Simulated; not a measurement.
# PtCl, a composed functional: a self-consistent calculation at fixed positions

Program: an electronic-structure code (development build), plane waves with its own PAW datasets. The cell is a known structure type with other elements put in, then strained and with its atoms displaced. It was generated, and needn't be a real material.

## Input

Lengths are in Å, energies in eV and positions fractional. Keys for the starting density, mixing and convergence are left out.

```yaml
crystal:
  lattice:
    - [0.070014, 2.681183, 2.658158]
    - [2.753274, 0.060532, 2.66764]
    - [2.693311, 2.630702, 0.120495]
  atoms:
    - { symbol: Pt, position: [0.996507, 0.985445, 0.00934] }
    - { symbol: Cl, position: [0.505384, 0.498892, 0.49941] }
kpoints:
  mp_grid: { grid: [6, 6, 6], shift: [0.5, 0.5, 0.5] }
magnetization:
  spin_polarized: false
scf:
  occupations: { method: gaussian, width: 0.0407 }
  lower_state_search: "off"
hamiltonian:
  pseudopotentials: { kind: paw }
  xc: { exchange: { slater: 0.84, rpw86: 0.16 }, correlation: vwn5 }
basis:
  ecutwfc: 420
```

## Result

- Free energy: -13371.4176 eV per cell, -6685.7088 eV per atom (its zero depends on the PAW datasets)
- Energy extrapolated to zero smearing: -13371.4162 eV per cell
- Valence electrons: 25
- k-points at the start of the run: 108
- Spin: not polarised

Electrons near each atom are the smooth valence density's integral over a sphere (radii in Å: Pt 1.40, Cl 1.28). The spheres may overlap, only waves up to 11 Å⁻¹ are summed, and the values aren't ionic charges.

| Atom | Electrons |
|---|---|
| Pt 1 | 16.77 |
| Cl 2 | 6.21 |

Long-wave Fourier components of the smooth valence density, as its integral over the cell times exp(-iG·r), in electrons:

| h k l | d, Å | Re | Im |
|---|---|---|---|
| 1 1 1 | 3.143 | 7.70 | 0.70 |
| 0 1 0 | 3.047 | 7.51 | 0.98 |
| 1 0 0 | 3.035 | 7.54 | 0.36 |
| 0 0 1 | 2.956 | 7.38 | -0.64 |
| 0 1 1 | 2.686 | 12.5 | 0.35 |
| 1 0 1 | 2.624 | 12.2 | -0.43 |
| 1 1 0 | 2.599 | 12.0 | 1.00 |
| 1 2 1 | 1.915 | 7.09 | 0.85 |
| 2 1 1 | 1.887 | 6.92 | 0.39 |
| 1 1 2 | 1.879 | 6.82 | -0.04 |
| 1 -1 0 | 1.875 | 6.78 | -0.44 |
| 1 0 -1 | 1.823 | 6.34 | 0.40 |
| 0 1 -1 | 1.808 | 6.20 | 0.80 |
| 1 2 2 | 1.641 | 3.70 | 0.38 |

This state isn't known to be the ground state.
